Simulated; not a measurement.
# CrS2Li, a composed functional: a self-consistent calculation at fixed positions

Program: an electronic-structure code (development build), plane waves with its own PAW datasets. The cell is strained, with displaced atoms. It was generated, and needn't be a real material.

## Input

Lengths are in Å, energies in eV and positions fractional. Keys for the starting density, mixing and convergence are left out.

```yaml
crystal:
  lattice:
    - [1.729191, 2.987232, -0.017802]
    - [-1.656319, 2.945159, -0.0256]
    - [0.013583, -0.043649, 6.146625]
  atoms:
    - { symbol: Cr, position: [0.001301, 0.015013, 0.003023], spin: 3.0 }
    - { symbol: S, position: [0.34579, 0.348086, 0.220728] }
    - { symbol: S, position: [0.658973, 0.677161, 0.767771] }
    - { symbol: Li, position: [0.990667, 0.998556, 0.49616] }
kpoints:
  mp_grid: { grid: [4, 4, 2], shift: [0, 0, 0] }
magnetization:
  spin_polarized: true
scf:
  occupations: { method: methfessel_paxton, width: 0.1831 }
hamiltonian:
  pseudopotentials: { kind: paw }
  xc:
    exchange: pbe
    correlation: pbe
    exx: { coeff: 0.154, omega: 0.323 }
basis:
  ecutwfc: 420
```

## Result

The hybrid ran on the mesh above. Its free energy and density were then corrected to a 6×6×3 mesh, by adding the change that a PBE run showed between the two meshes.

- Free energy: -5391.0107 eV per cell, -1347.7527 eV per atom (its zero depends on the PAW datasets)
- Valence electrons: 29
- k-points at the start of the run: 20
- Spin: collinear
- Total spin moment of the cell: about 3.0 μB

Electrons near each atom are the smooth valence density's integral over a sphere (radii in Å: Cr 1.40, S 1.32, Li 1.40). The spheres may overlap, only waves up to 11 Å⁻¹ are summed, and the values aren't ionic charges. The spin moments are the program's own, from other spheres that don't overlap.

| Atom | Electrons | Spin moment, μB |
|---|---|---|
| Cr 1 | 13.42 | 2.75 |
| S 2 | 5.51 | -0.05 |
| S 3 | 5.45 | -0.06 |
| Li 4 | 2.77 | 0.00 |

Long-wave Fourier components of the smooth valence density, as the integral over the cell of the density times exp(-iG·r), in electrons:

| h k l | d, Å | Re | Im |
|---|---|---|---|
| 0 0 1 | 6.146 | 11.4 | -0.23 |
| 0 0 2 | 3.073 | 6.01 | -0.66 |
| 1 0 0 | 2.971 | 8.21 | 0.07 |
| 1 1 0 | 2.965 | 8.81 | -0.60 |
| 0 1 0 | 2.909 | 8.35 | -0.65 |
| 1 1 -1 | 2.686 | 2.80 | -0.26 |
| 1 0 -1 | 2.678 | 10.0 | -0.13 |
| 1 0 1 | 2.672 | 3.03 | -0.46 |
| 1 1 1 | 2.656 | 10.2 | -1.41 |
| 0 1 -1 | 2.641 | 9.94 | -0.99 |
| 0 1 1 | 2.618 | 2.97 | -0.86 |
| 1 1 -2 | 2.150 | 8.94 | -0.48 |
| 1 0 -2 | 2.139 | 10.3 | 0.10 |
| 1 0 2 | 2.133 | 9.16 | -0.13 |

This state isn't known to be the ground state. The atoms' spin moments are those before the correction to the finer mesh. A hybrid can settle in a wrong state on a partly filled d or f shell, so these values are doubtful.
